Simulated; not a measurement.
# I2Cd4As6, a composed functional: a self-consistent calculation at fixed positions

Program: an electronic-structure code (development build), plane waves with its own PAW datasets. The cell matches entry 1001837 of the Crystallography Open Database, at 0.999 times its volume per atom.

## Input

Lengths are in Å, energies in eV and positions fractional. Keys for the starting density, mixing and convergence are left out.

```yaml
crystal:
  lattice:
    - [4.216697, 4.795518, 0.0]
    - [4.216697, -4.795518, 0.0]
    - [1.469146, 0.0, -7.812606]
  atoms:
    - { symbol: I, position: [0.61712, 0.87028, 0.9659] }
    - { symbol: I, position: [0.87028, 0.61712, 0.4659] }
    - { symbol: Cd, position: [0.1451, 0.8549, 0.0] }
    - { symbol: Cd, position: [0.8549, 0.1451, 0.5] }
    - { symbol: Cd, position: [0.6339, 0.3475, 0.9193] }
    - { symbol: Cd, position: [0.3475, 0.6339, 0.4193] }
    - { symbol: As, position: [0.1682, 0.0724, 0.6824] }
    - { symbol: As, position: [0.0724, 0.1682, 0.1824] }
    - { symbol: As, position: [0.0323, 0.4513, 0.961] }
    - { symbol: As, position: [0.4513, 0.0323, 0.461] }
    - { symbol: As, position: [0.4162, 0.3224, 0.2427] }
    - { symbol: As, position: [0.3224, 0.4162, 0.7427] }
kpoints:
  mp_grid: { grid: [3, 3, 3], shift: [0.0, 0.0, 0.5] }
magnetization:
  spin_polarized: false
scf:
  occupations: { method: fermi_dirac }
  lower_state_search: "off"
hamiltonian:
  pseudopotentials: { kind: paw }
  xc: { exchange: r2scan, correlation: pbe }
basis:
  ecutwfc: 500
```

## Result

- Free energy: -77314.7097 eV per cell, -6442.8925 eV per atom (its zero depends on the PAW datasets)
- Energy extrapolated to zero smearing: -77314.7097 eV per cell
- Valence electrons: 204
- k-points at the start of the run: 10
- Spin: not polarised

Electrons near each atom are the smooth valence density's integral over a sphere (radii in Å: I 1.40, Cd 1.40, As 1.40). The spheres may overlap, only waves up to 11 Å⁻¹ are summed, and the values aren't ionic charges.

| Atom | Electrons |
|---|---|
| I 1 | 15.11 |
| I 2 | 15.11 |
| Cd 3 | 18.70 |
| Cd 4 | 18.70 |
| Cd 5 | 18.71 |
| Cd 6 | 18.71 |
| As 7 | 14.18 |
| As 8 | 14.18 |
| As 9 | 14.18 |
| As 10 | 14.18 |
| As 11 | 14.18 |
| As 12 | 14.18 |

Long-wave Fourier components of the smooth valence density, as the integral over the cell of the density times exp(-iG·r), in electrons:

| h k l | d, Å | Re | Im |
|---|---|---|---|
| 0 1 0 | 6.271 | 0.39 | -23.8 |
| 1 0 0 | 6.271 | 0.39 | -23.8 |
| 0 1 1 | 5.263 | -2.09 | -1.03 |
| 1 0 1 | 5.263 | 2.09 | 1.03 |
| 1 -1 0 | 4.795 | 3.18 | 0.00 |
| 0 1 -1 | 4.587 | -7.99 | 2.34 |
| 1 0 -1 | 4.587 | 7.99 | -2.34 |
| 1 1 0 | 4.144 | 14.2 | -0.76 |
| 1 -1 1 | 4.087 | 5.92 | -17.0 |
| 1 -1 -1 | 4.087 | -5.92 | -17.0 |
| 0 0 2 | 3.906 | 51.7 | 27.9 |
| 0 1 2 | 3.546 | -3.14 | 8.17 |
| 1 0 2 | 3.546 | -3.14 | 8.17 |
| 1 1 2 | 3.148 | -8.93 | -4.36 |

This state isn't known to be the ground state.
